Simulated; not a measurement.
# ClAs5Ir, PBE: a self-consistent calculation at fixed positions

Program: an electronic-structure code (development build), plane waves with its own PAW datasets. The cell is a known structure type with other elements put in, then strained and with its atoms displaced. It was generated, and needn't be a real material.

## Input

Lengths are in Å, energies in eV and positions fractional. Keys for the starting density, mixing and convergence are left out.

```yaml
crystal:
  lattice:
    - [4.417068, -0.028541, -0.099961]
    - [-0.028541, 4.501873, -0.037748]
    - [-0.156182, -0.058979, 6.964733]
  atoms:
    - { symbol: Cl, position: [0.025639, 0.99065, 0.007442] }
    - { symbol: As, position: [0.988197, 0.510682, 0.308447] }
    - { symbol: As, position: [0.479485, 0.027782, 0.293044] }
    - { symbol: As, position: [0.000744, 0.543946, 0.682424] }
    - { symbol: As, position: [0.521848, 0.984453, 0.687274] }
    - { symbol: As, position: [0.514078, 0.500509, 0.993754] }
    - { symbol: Ir, position: [0.999198, 0.990894, 0.479591] }
kpoints:
  mp_grid: { grid: [4, 4, 3], shift: [0.0, 0.0, 0.0] }
magnetization:
  spin_polarized: false
scf:
  occupations: { method: fermi_dirac }
  lower_state_search: "off"
hamiltonian:
  pseudopotentials: { kind: paw }
  xc: pbe
basis:
  ecutwfc: 420
```

## Result

- Free energy: -37294.1270 eV per cell, -5327.7324 eV per atom (its zero depends on the PAW datasets)
- Energy extrapolated to zero smearing: -37294.0566 eV per cell
- Valence electrons: 99
- k-points at the start of the run: 26
- Spin: not polarised

Electrons near each atom are the smooth valence density's integral over a sphere (radii in Å: Cl 1.28, As 1.40, Ir 1.40). The spheres may overlap, only waves up to 11 Å⁻¹ are summed, and the values aren't ionic charges.

| Atom | Electrons |
|---|---|
| Cl 1 | 6.19 |
| As 2 | 13.99 |
| As 3 | 13.93 |
| As 4 | 13.91 |
| As 5 | 13.85 |
| As 6 | 13.54 |
| Ir 7 | 16.16 |

Long-wave Fourier components of the smooth valence density, as its integral over the cell times exp(-iG·r), in electrons:

| h k l | d, Å | Re | Im |
|---|---|---|---|
| 0 0 1 | 6.959 | -14.7 | -2.55 |
| 0 1 0 | 4.501 | 6.44 | 4.31 |
| 1 0 0 | 4.413 | 6.27 | 1.26 |
| 0 1 -1 | 3.809 | -12.5 | 0.06 |
| 1 0 -1 | 3.806 | -18.1 | 1.68 |
| 0 1 1 | 3.750 | -22.2 | -3.72 |
| 1 0 1 | 3.653 | -21.7 | -2.16 |
| 0 0 2 | 3.479 | -6.45 | 0.32 |
| 1 -1 0 | 3.173 | -15.6 | -7.16 |
| 1 1 0 | 3.130 | -16.3 | 2.99 |
| 1 -1 -1 | 2.909 | 20.8 | 0.79 |
| 1 1 -1 | 2.903 | 19.5 | -3.18 |
| 1 -1 1 | 2.865 | 12.9 | 0.14 |
| 1 1 1 | 2.809 | 14.5 | -3.15 |

This state isn't known to be the ground state.
